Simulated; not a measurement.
# NdH2, PBE: a self-consistent calculation at fixed positions

Program: an electronic-structure code (development build), plane waves with its own PAW datasets. The cell is strained, with displaced atoms. It was generated, and needn't be a real material.

## Input

Lengths are in Å, energies in eV and positions fractional. Keys for the starting density, mixing and convergence are left out.

```yaml
crystal:
  lattice:
    - [0.0665, 2.704642, 2.77058]
    - [2.822384, 0.040194, 2.796886]
    - [2.83028, 2.738843, 0.032299]
  atoms:
    - { symbol: Nd, position: [0.000619, 0.975682, 0.996661] }
    - { symbol: H, position: [0.293085, 0.216517, 0.222497] }
    - { symbol: H, position: [0.713195, 0.766481, 0.747053] }
kpoints:
  mp_grid: { grid: [6, 6, 6], shift: [0.0, 0.5, 0.5] }
magnetization:
  spin_polarized: false
scf:
  occupations: { method: fermi_dirac }
  lower_state_search: "off"
hamiltonian:
  pseudopotentials: { kind: paw }
  xc: pbe
basis:
  ecutwfc: 420
```

## Result

- Free energy: -7362.7786 eV per cell, -2454.2595 eV per atom (its zero depends on the PAW datasets)
- Energy extrapolated to zero smearing: -7362.4807 eV per cell
- Valence electrons: 16
- k-points at the start of the run: 108
- Spin: not polarised

Electrons near each atom are the smooth valence density's integral over a sphere (radii in Å: Nd 1.40, H 0.66). The spheres may overlap, only waves up to 11 Å⁻¹ are summed, and the values aren't ionic charges.

| Atom | Electrons |
|---|---|
| Nd 1 | 11.48 |
| H 2 | 0.67 |
| H 3 | 0.67 |

Long-wave Fourier components of the smooth valence density, as its integral over the cell times exp(-iG·r), in electrons:

| h k l | d, Å | Re | Im |
|---|---|---|---|
| 1 1 1 | 3.232 | 7.04 | 1.20 |
| 0 0 1 | 3.183 | 7.11 | 0.16 |
| 0 1 0 | 3.170 | 7.12 | 1.07 |
| 1 0 0 | 3.131 | 6.44 | -0.02 |
| 0 1 1 | 2.792 | 4.50 | 0.83 |
| 1 1 0 | 2.767 | 4.42 | 0.84 |
| 1 0 1 | 2.701 | 4.34 | -0.01 |
| 1 2 1 | 1.986 | 3.93 | 1.17 |
| 1 1 2 | 1.968 | 3.94 | 0.79 |
| 1 0 -1 | 1.945 | 3.85 | -0.17 |
| 2 1 1 | 1.935 | 3.77 | 0.58 |
| 0 1 -1 | 1.931 | 3.80 | 0.35 |
| 1 -1 0 | 1.915 | 3.64 | -0.51 |
| 1 2 2 | 1.700 | 1.94 | 0.68 |

This state isn't known to be the ground state.
